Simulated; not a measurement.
# Ca4Si4Mg4, PBE: a self-consistent calculation at fixed positions

Program: an electronic-structure code (development build), plane waves with its own PAW datasets. The cell is strained, with displaced atoms. It was generated, and needn't be a real material.

## Input

Lengths are in Å, energies in eV and positions fractional. Keys for the starting density, mixing and convergence are left out.

```yaml
crystal:
  lattice:
    - [7.502944, 0.003643, 0.044551]
    - [0.002159, 4.407427, 0.010484]
    - [0.049646, 0.019713, 8.320299]
  atoms:
    - { symbol: Ca, position: [0.994599, 0.215378, 0.647788] }
    - { symbol: Ca, position: [0.444493, 0.791281, 0.174792] }
    - { symbol: Ca, position: [0.500648, 0.223817, 0.783088] }
    - { symbol: Ca, position: [0.974366, 0.729096, 0.345993] }
    - { symbol: Si, position: [0.250653, 0.222341, 0.405335] }
    - { symbol: Si, position: [0.213047, 0.815407, 0.869472] }
    - { symbol: Si, position: [0.762431, 0.238764, 0.156088] }
    - { symbol: Si, position: [0.663386, 0.775676, 0.640402] }
    - { symbol: Mg, position: [0.152276, 0.26961, 0.06345] }
    - { symbol: Mg, position: [0.382176, 0.758839, 0.568656] }
    - { symbol: Mg, position: [0.671905, 0.221139, 0.405965] }
    - { symbol: Mg, position: [0.844037, 0.708963, 0.922584] }
kpoints:
  mp_grid: { grid: [3, 4, 2], shift: [0.5, 0.5, 0.5] }
magnetization:
  spin_polarized: false
scf:
  occupations: { method: fermi_dirac }
  lower_state_search: "off"
hamiltonian:
  pseudopotentials: { kind: paw }
  xc: pbe
basis:
  ecutwfc: 420
```

## Result

- Free energy: -17507.6175 eV per cell, -1458.9681 eV per atom (its zero depends on the PAW datasets)
- Energy extrapolated to zero smearing: -17507.5967 eV per cell
- Valence electrons: 96
- k-points at the start of the run: 12
- Spin: not polarised

Electrons near each atom are the smooth valence density's integral over a sphere (radii in Å: Ca 1.40, Si 1.40, Mg 1.40). The spheres may overlap, only waves up to 11 Å⁻¹ are summed, and the values aren't ionic charges.

| Atom | Electrons |
|---|---|
| Ca 1 | 8.51 |
| Ca 2 | 8.44 |
| Ca 3 | 8.59 |
| Ca 4 | 8.48 |
| Si 5 | 3.25 |
| Si 6 | 3.22 |
| Si 7 | 3.28 |
| Si 8 | 3.47 |
| Mg 9 | 8.93 |
| Mg 10 | 9.29 |
| Mg 11 | 9.22 |
| Mg 12 | 8.87 |

Long-wave Fourier components of the smooth valence density, as the integral over the cell of the density times exp(-iG·r), in electrons:

| h k l | d, Å | Re | Im |
|---|---|---|---|
| 0 0 1 | 8.320 | -4.73 | 0.41 |
| 1 0 0 | 7.503 | -1.04 | 0.36 |
| 1 0 1 | 5.605 | 5.30 | -5.12 |
| 1 0 -1 | 5.539 | 5.41 | -0.61 |
| 0 1 0 | 4.407 | 4.51 | -0.35 |
| 0 0 2 | 4.160 | 2.73 | -0.81 |
| 0 1 1 | 3.902 | -0.24 | 1.95 |
| 0 1 -1 | 3.887 | -6.72 | 0.26 |
| 1 1 0 | 3.802 | -3.83 | -3.88 |
| 1 -1 0 | 3.799 | -5.64 | 1.31 |
| 2 0 0 | 3.751 | 8.98 | 5.59 |
| 1 0 2 | 3.657 | -9.82 | 2.32 |
| 1 0 -2 | 3.620 | 21.8 | -7.09 |
| 1 1 1 | 3.471 | -16.0 | -1.81 |

This state isn't known to be the ground state.
